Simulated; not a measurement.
# InSSc3O, r2SCAN: a self-consistent calculation at fixed positions

Program: an electronic-structure code (development build), plane waves with its own PAW datasets. The cell is a crystal's, with a point defect. It was generated, and needn't be a real material.

## Input

Lengths are in Å, energies in eV and positions fractional. Keys for the starting density, mixing and convergence are left out.

```yaml
crystal:
  lattice:
    - [4.796105, -0.022221, -0.008204]
    - [-0.022221, 4.765654, 0.011973]
    - [-0.008204, 0.011973, 4.796722]
  atoms:
    - { symbol: In, position: [0.994756, 0.002572, 0.994762] }
    - { symbol: S, position: [0.497434, 0.510787, 0.498773] }
    - { symbol: Sc, position: [0.495298, 0.502079, 0.005698] }
    - { symbol: Sc, position: [0.003496, 0.503696, 0.487518] }
    - { symbol: Sc, position: [0.497443, 0.008952, 0.51031] }
    - { symbol: O, position: [0.382668, 0.046592, 0.031008] }
kpoints:
  mp_grid: { grid: [4, 4, 4], shift: [0.5, 0.0, 0.5] }
magnetization:
  spin_polarized: false
scf:
  occupations: { method: gaussian, width: 0.2104 }
  lower_state_search: "off"
hamiltonian:
  pseudopotentials: { kind: paw }
  xc: r2scan
basis:
  ecutwfc: 500
```

## Result

- Free energy: -13513.2975 eV per cell, -2252.2162 eV per atom (its zero depends on the PAW datasets)
- Energy extrapolated to zero smearing: -13513.2588 eV per cell
- Valence electrons: 58
- k-points at the start of the run: 32
- Spin: not polarised

Electrons near each atom are the smooth valence density's integral over a sphere (radii in Å: In 1.40, S 1.32, Sc 1.40, O 0.95). The spheres may overlap, only waves up to 11 Å⁻¹ are summed, and the values aren't ionic charges.

| Atom | Electrons |
|---|---|
| In 1 | 11.81 |
| S 2 | 5.93 |
| Sc 3 | 9.69 |
| Sc 4 | 9.67 |
| Sc 5 | 9.67 |
| O 6 | 5.76 |

Long-wave Fourier components of the smooth valence density, as its integral over the cell times exp(-iG·r), in electrons:

| h k l | d, Å | Re | Im |
|---|---|---|---|
| 0 0 1 | 4.797 | 2.64 | -1.17 |
| 1 0 0 | 4.796 | -6.52 | -3.76 |
| 0 1 0 | 4.766 | 2.48 | -1.61 |
| 1 0 -1 | 3.397 | 1.81 | -2.99 |
| 1 -1 0 | 3.396 | 2.14 | -3.63 |
| 0 1 1 | 3.389 | 8.87 | -0.77 |
| 1 0 1 | 3.386 | 0.54 | -2.42 |
| 0 1 -1 | 3.372 | 9.27 | -2.05 |
| 1 1 0 | 3.365 | 0.33 | -1.25 |
| 1 -1 -1 | 2.780 | 20.8 | -3.32 |
| 1 -1 1 | 2.764 | 19.4 | -2.28 |
| 1 1 1 | 2.756 | 18.0 | -1.09 |
| 1 1 -1 | 2.753 | 18.7 | -2.77 |
| 0 0 2 | 2.398 | 26.3 | -1.24 |

This state isn't known to be the ground state.
